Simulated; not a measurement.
# S2Mn, PBE0: a self-consistent calculation at fixed positions

Program: an electronic-structure code (development build), plane waves with its own PAW datasets. The cell is a known structure type with other elements put in, at an estimated volume. It was generated, and needn't be a real material.

## Input

Lengths are in Å, energies in eV and positions fractional. Keys for the starting density, mixing and convergence are left out.

```yaml
crystal:
  lattice:
    - [3.270318, 0.0, 0.0]
    - [1.635159, -2.845235, 0.0]
    - [0.0, 0.0, -14.570491]
  atoms:
    - { symbol: S, position: [0.253, 0.494, 0.60526] }
    - { symbol: S, position: [0.253, 0.494, 0.39474] }
    - { symbol: Mn, position: [0.9202, 0.1596, 0.5], spin: 4.5 }
kpoints:
  mp_grid: { grid: [4, 4, 1], shift: [0, 0, 0] }
magnetization:
  spin_polarized: true
scf:
  occupations: { method: fermi_dirac }
hamiltonian:
  pseudopotentials: { kind: paw }
  xc: pbe0
basis:
  ecutwfc: 420
```

## Result

The hybrid ran on the mesh above. Its free energy and density were then corrected to a 6×6×2 mesh, by adding the change that a PBE run showed between the two meshes.

- Free energy: -5704.4947 eV per cell, -1901.4982 eV per atom (its zero depends on the PAW datasets)
- Valence electrons: 27
- k-points at the start of the run: 7
- Spin: collinear
- Total spin moment of the cell: about 3.0 μB

Electrons near each atom are the smooth valence density's integral over a sphere (radii in Å: S 1.32, Mn 1.40). The spheres may overlap, only waves up to 11 Å⁻¹ are summed, and the values aren't ionic charges. The spin moments are the program's own, from other spheres that don't overlap.

| Atom | Electrons | Spin moment, μB |
|---|---|---|
| S 1 | 5.24 | -0.36 |
| S 2 | 5.24 | -0.36 |
| Mn 3 | 14.39 | 3.68 |

Long-wave Fourier components of the smooth valence density, as its integral over the cell times exp(-iG·r), in electrons:

| h k l | d, Å | Re | Im |
|---|---|---|---|
| 0 0 1 | 14.570 | -23.8 | 0.00 |
| 0 0 2 | 7.285 | 16.4 | 0.00 |
| 0 0 3 | 4.857 | -9.18 | 0.00 |
| 0 0 4 | 3.643 | 5.41 | 0.00 |
| 0 0 5 | 2.914 | -5.16 | 0.00 |
| 0 1 0 | 2.845 | 0.66 | -8.60 |
| 1 0 0 | 2.835 | 8.65 | 0.11 |
| 1 1 0 | 2.835 | 8.65 | -0.11 |
| 0 1 1 | 2.792 | -1.70 | 8.45 |
| 0 1 -1 | 2.792 | -1.70 | 8.45 |
| 1 0 1 | 2.783 | -8.56 | -1.15 |
| 1 0 -1 | 2.783 | -8.56 | -1.15 |
| 1 1 1 | 2.783 | -8.56 | 1.15 |
| 1 1 -1 | 2.783 | -8.56 | 1.15 |

This state isn't known to be the ground state.
